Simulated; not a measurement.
# Na2F8Br2, r2SCAN: a self-consistent calculation at fixed positions

Program: an electronic-structure code (development build), plane waves with its own PAW datasets. The cell is a known structure type with other elements put in, then strained and with its atoms displaced. It was generated, and needn't be a real material.

## Input

Lengths are in Å, energies in eV and positions fractional. Keys for the starting density, mixing and convergence are left out.

```yaml
crystal:
  lattice:
    - [0.015214, 5.823676, 0.047713]
    - [5.81478, 0.015214, -0.029161]
    - [2.941228, 2.876527, -5.254055]
  atoms:
    - { symbol: Na, position: [0.234601, 0.243205, 0.504654] }
    - { symbol: Na, position: [0.75797, 0.743017, 0.504598] }
    - { symbol: F, position: [0.789805, 0.259715, 0.754459] }
    - { symbol: F, position: [0.266496, 0.459068, 0.770172] }
    - { symbol: F, position: [0.467376, 0.981999, 0.753607] }
    - { symbol: F, position: [0.966859, 0.788803, 0.759258] }
    - { symbol: F, position: [0.728958, 0.533465, 0.243541] }
    - { symbol: F, position: [0.213032, 0.733127, 0.246972] }
    - { symbol: F, position: [0.035825, 0.226818, 0.238177] }
    - { symbol: F, position: [0.520637, 0.019513, 0.249977] }
    - { symbol: Br, position: [0.495651, 0.005165, 0.005049] }
    - { symbol: Br, position: [0.998163, 0.498053, 0.999793] }
kpoints:
  mp_grid: { grid: [4, 4, 4], shift: [0.5, 0.5, 0.0] }
magnetization:
  spin_polarized: false
scf:
  occupations: { method: fermi_dirac, width: 0.0455 }
  lower_state_search: "off"
hamiltonian:
  pseudopotentials: { kind: paw }
  xc: r2scan
basis:
  ecutwfc: 500
```

## Result

- Free energy: -15036.2211 eV per cell, -1253.0184 eV per atom (its zero depends on the PAW datasets)
- Energy extrapolated to zero smearing: -15036.2211 eV per cell
- Valence electrons: 88
- k-points at the start of the run: 32
- Spin: not polarised

Electrons near each atom are the smooth valence density's integral over a sphere (radii in Å: Na 1.40, F 0.96, Br 1.40). The spheres may overlap, only waves up to 11 Å⁻¹ are summed, and the values aren't ionic charges.

| Atom | Electrons |
|---|---|
| Na 1 | 8.16 |
| Na 2 | 8.13 |
| F 3 | 6.77 |
| F 4 | 6.79 |
| F 5 | 6.77 |
| F 6 | 6.77 |
| F 7 | 6.77 |
| F 8 | 6.76 |
| F 9 | 6.79 |
| F 10 | 6.80 |
| Br 11 | 7.58 |
| Br 12 | 7.67 |

Long-wave Fourier components of the smooth valence density, as its integral over the cell times exp(-iG·r), in electrons:

| h k l | d, Å | Re | Im |
|---|---|---|---|
| 0 0 1 | 5.263 | -3.45 | 0.31 |
| 1 0 0 | 5.131 | 2.62 | -0.67 |
| 0 1 1 | 5.111 | 0.95 | 0.46 |
| 0 1 0 | 5.068 | 1.68 | -0.68 |
| 1 0 1 | 5.060 | -0.88 | -0.06 |
| 1 1 1 | 4.125 | -10.4 | 1.37 |
| 1 -1 0 | 4.104 | -8.56 | -0.54 |
| 1 -1 -1 | 3.266 | -17.9 | -0.38 |
| 1 1 0 | 3.254 | -21.2 | -1.21 |
| 1 1 2 | 3.240 | -20.9 | 0.18 |
| 1 -1 1 | 3.207 | -20.5 | 1.71 |
| 1 0 -1 | 3.027 | -0.13 | -1.01 |
| 0 1 2 | 3.017 | -2.11 | -0.56 |
| 0 1 -1 | 2.991 | -2.12 | -1.19 |

This state isn't known to be the ground state.
